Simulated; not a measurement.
# B4Os2Pr4, PBE: a self-consistent calculation at fixed positions

Program: an electronic-structure code (development build), plane waves with its own PAW datasets. The cell is a known structure type with other elements put in, at an estimated volume. It was generated, and needn't be a real material.

## Input

Lengths are in Å, energies in eV and positions fractional. Keys for the starting density, mixing and convergence are left out.

```yaml
crystal:
  lattice:
    - [6.55286864, 0.0, 0.0]
    - [0.0, 6.55286864, 0.0]
    - [0.0, 0.0, 3.64150682]
  atoms:
    - { symbol: B, position: [0.394, 0.894, 0.0] }
    - { symbol: B, position: [0.106, 0.394, 0.0] }
    - { symbol: B, position: [0.606, 0.106, 0.0] }
    - { symbol: B, position: [0.894, 0.606, 0.0] }
    - { symbol: Os, position: [0.0, 0.0, 0.0], spin: 2.0 }
    - { symbol: Os, position: [0.5, 0.5, 0.0], spin: 2.0 }
    - { symbol: Pr, position: [0.183, 0.683, 0.5], spin: 2.0 }
    - { symbol: Pr, position: [0.317, 0.183, 0.5], spin: 2.0 }
    - { symbol: Pr, position: [0.817, 0.317, 0.5], spin: 2.0 }
    - { symbol: Pr, position: [0.683, 0.817, 0.5], spin: 2.0 }
kpoints:
  mp_grid: { grid: [3, 3, 5], shift: [0.5, 0.5, 0.5] }
magnetization:
  spin_polarized: true
scf:
  occupations: { method: fermi_dirac }
hamiltonian:
  pseudopotentials: { kind: paw }
  xc: pbe
basis:
  ecutwfc: 420
```

## Result

- Free energy: -51131.3204 eV per cell, -5113.1320 eV per atom (its zero depends on the PAW datasets)
- Energy extrapolated to zero smearing: -51130.9075 eV per cell
- Valence electrons: 96
- k-points at the start of the run: 23 (the crystal's symmetry wasn't imposed)
- Spin: collinear
- Total spin moment of the cell: about 5.3 μB

Electrons near each atom are the smooth valence density's integral over a sphere (radii in Å: B 1.15, Os 1.40, Pr 1.40). The spheres may overlap, only waves up to 11 Å⁻¹ are summed, and the values aren't ionic charges. The spin moments are the program's own, from other spheres that don't overlap.

| Atom | Electrons | Spin moment, μB |
|---|---|---|
| B 1 | 2.75 | -0.03 |
| B 2 | 2.75 | -0.03 |
| B 3 | 2.75 | -0.03 |
| B 4 | 2.75 | -0.03 |
| Os 5 | 14.76 | -0.25 |
| Os 6 | 14.76 | -0.25 |
| Pr 7 | 10.69 | 1.40 |
| Pr 8 | 10.69 | 1.40 |
| Pr 9 | 10.69 | 1.40 |
| Pr 10 | 10.69 | 1.40 |

Long-wave Fourier components of the smooth valence density, as its integral over the cell times exp(-iG·r), in electrons:

| h k l | d, Å | Re | Im |
|---|---|---|---|
| 1 1 0 | 4.634 | 13.6 | 0.00 |
| 1 -1 0 | 4.634 | 13.6 | 0.00 |
| 0 0 1 | 3.642 | 0.11 | 0.00 |
| 0 2 0 | 3.276 | 4.51 | 0.00 |
| 2 0 0 | 3.276 | 4.51 | 0.00 |
| 1 2 0 | 2.930 | -11.4 | 0.00 |
| 1 -2 0 | 2.930 | 11.4 | 0.00 |
| 2 1 0 | 2.930 | 11.4 | 0.00 |
| 2 -1 0 | 2.930 | -11.4 | 0.00 |
| 1 1 1 | 2.863 | 17.6 | 0.00 |
| 1 1 -1 | 2.863 | 17.6 | 0.00 |
| 1 -1 1 | 2.863 | 17.6 | 0.00 |
| 1 -1 -1 | 2.863 | 17.6 | 0.00 |
| 0 2 1 | 2.436 | 25.1 | 0.00 |

A later search on this cell and these settings reached a state 3.1 meV per atom lower, so the state above isn't the ground state. An open f shell has many self-consistent states, and a run often ends in a higher one.
